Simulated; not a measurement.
# Yb2N2, r2SCAN: a self-consistent calculation at fixed positions

Program: an electronic-structure code (development build), plane waves with its own PAW datasets. The cell is strained, with displaced atoms. It was generated, and needn't be a real material.

## Input

Lengths are in Å, energies in eV and positions fractional. Keys for the starting density, mixing and convergence are left out.

```yaml
crystal:
  lattice:
    - [-2.349329, -0.040491, 2.389691]
    - [2.401773, -0.037421, 2.442135]
    - [0.003069, 4.578409, -0.077912]
  atoms:
    - { symbol: Yb, position: [0.997046, 0.04876, 0.996231] }
    - { symbol: Yb, position: [0.519316, 0.501317, 0.502641] }
    - { symbol: "N", position: [0.002578, 0.012242, 0.538624] }
    - { symbol: "N", position: [0.482293, 0.525414, 0.95649] }
kpoints:
  mp_grid: { grid: [5, 5, 4], shift: [0.5, 0.0, 0.0] }
magnetization:
  spin_polarized: false
scf:
  occupations: { method: gaussian, width: 0.0119 }
  lower_state_search: standard
hamiltonian:
  pseudopotentials: { kind: paw }
  xc: r2scan
basis:
  ecutwfc: 500
```

## Result

- Free energy: -28386.4995 eV per cell, -7096.6249 eV per atom (its zero depends on the PAW datasets)
- Energy extrapolated to zero smearing: -28386.4992 eV per cell
- Valence electrons: 58
- k-points at the start of the run: 51
- Spin: not polarised

Electrons near each atom are the smooth valence density's integral over a sphere (radii in Å: Yb 1.40, N 1.02). The spheres may overlap, only waves up to 11 Å⁻¹ are summed, and the values aren't ionic charges.

| Atom | Electrons |
|---|---|
| Yb 1 | 22.39 |
| Yb 2 | 22.40 |
| N 3 | 4.93 |
| N 4 | 4.94 |

Long-wave Fourier components of the smooth valence density, as its integral over the cell times exp(-iG·r), in electrons:

| h k l | d, Å | Re | Im |
|---|---|---|---|
| 0 0 1 | 4.577 | -0.04 | 3.09 |
| 0 1 0 | 3.424 | -0.78 | -4.86 |
| 1 0 0 | 3.350 | 0.15 | 1.95 |
| 0 1 -1 | 2.771 | 24.1 | -4.09 |
| 1 0 -1 | 2.735 | 24.5 | -1.90 |
| 0 1 1 | 2.713 | 23.9 | -4.03 |
| 1 0 1 | 2.672 | 24.3 | -1.83 |
| 1 1 0 | 2.414 | 33.2 | -6.22 |
| 1 -1 0 | 2.375 | 32.5 | 3.79 |
| 0 0 2 | 2.288 | 31.5 | 0.33 |
| 1 1 -1 | 2.165 | -0.62 | -3.53 |
| 1 -1 -1 | 2.110 | -0.40 | 4.27 |
| 1 1 1 | 2.107 | -0.24 | -0.23 |
| 1 -1 1 | 2.107 | -0.93 | 7.40 |

This state isn't known to be the ground state.
